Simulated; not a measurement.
# Ir2PB2Ce, PBE: a self-consistent calculation at fixed positions

Program: an electronic-structure code (development build), plane waves with its own PAW datasets. The cell is a known structure type with other elements put in, at an estimated volume. It was generated, and needn't be a real material.

## Input

Lengths are in Å, energies in eV and positions fractional. Keys for the starting density, mixing and convergence are left out.

```yaml
crystal:
  lattice:
    - [0.0, 3.99864, 0.0]
    - [3.99864, 0.0, 0.0]
    - [1.99932, 1.99932, -5.379828]
  atoms:
    - { symbol: Ir, position: [0.75, 0.25, 0.5] }
    - { symbol: Ir, position: [0.25, 0.75, 0.5] }
    - { symbol: P, position: [0.0, 0.0, 0.0] }
    - { symbol: B, position: [0.145, 0.145, 0.71] }
    - { symbol: B, position: [0.855, 0.855, 0.29] }
    - { symbol: Ce, position: [0.5, 0.5, 0.0] }
kpoints:
  mp_grid: { grid: [5, 5, 4], shift: [0.0, 0.0, 0.0] }
magnetization:
  spin_polarized: false
scf:
  occupations: { method: fermi_dirac, width: 0.0532 }
  lower_state_search: "off"
hamiltonian:
  pseudopotentials: { kind: paw }
  xc: pbe
basis:
  ecutwfc: 420
```

## Result

- Free energy: -31513.8085 eV per cell, -5252.3014 eV per atom (its zero depends on the PAW datasets)
- Energy extrapolated to zero smearing: -31513.7788 eV per cell
- Valence electrons: 57
- k-points at the start of the run: 33
- Spin: not polarised

Electrons near each atom are the smooth valence density's integral over a sphere (radii in Å: Ir 1.40, P 1.39, B 1.15, Ce 1.40). The spheres may overlap, only waves up to 11 Å⁻¹ are summed, and the values aren't ionic charges.

| Atom | Electrons |
|---|---|
| Ir 1 | 16.05 |
| Ir 2 | 16.05 |
| P 3 | 6.01 |
| B 4 | 3.47 |
| B 5 | 3.47 |
| Ce 6 | 9.40 |

Long-wave Fourier components of the smooth valence density, as its integral over the cell times exp(-iG·r), in electrons:

| h k l | d, Å | Re | Im |
|---|---|---|---|
| 0 0 1 | 5.380 | -17.4 | 0.00 |
| 0 1 0 | 3.748 | -1.36 | 0.00 |
| 0 1 1 | 3.748 | -1.36 | 0.00 |
| 1 0 0 | 3.748 | -1.36 | 0.00 |
| 1 0 1 | 3.748 | -1.36 | 0.00 |
| 1 1 1 | 2.828 | -10.4 | 0.00 |
| 1 -1 0 | 2.828 | -10.4 | 0.00 |
| 0 0 2 | 2.690 | 20.6 | 0.00 |
| 0 1 2 | 2.670 | -4.30 | 0.00 |
| 0 1 -1 | 2.670 | -4.30 | 0.00 |
| 1 0 2 | 2.670 | -4.30 | 0.00 |
| 1 0 -1 | 2.670 | -4.30 | 0.00 |
| 1 1 0 | 2.503 | 20.0 | 0.00 |
| 1 1 2 | 2.503 | 20.0 | 0.00 |

This state isn't known to be the ground state.
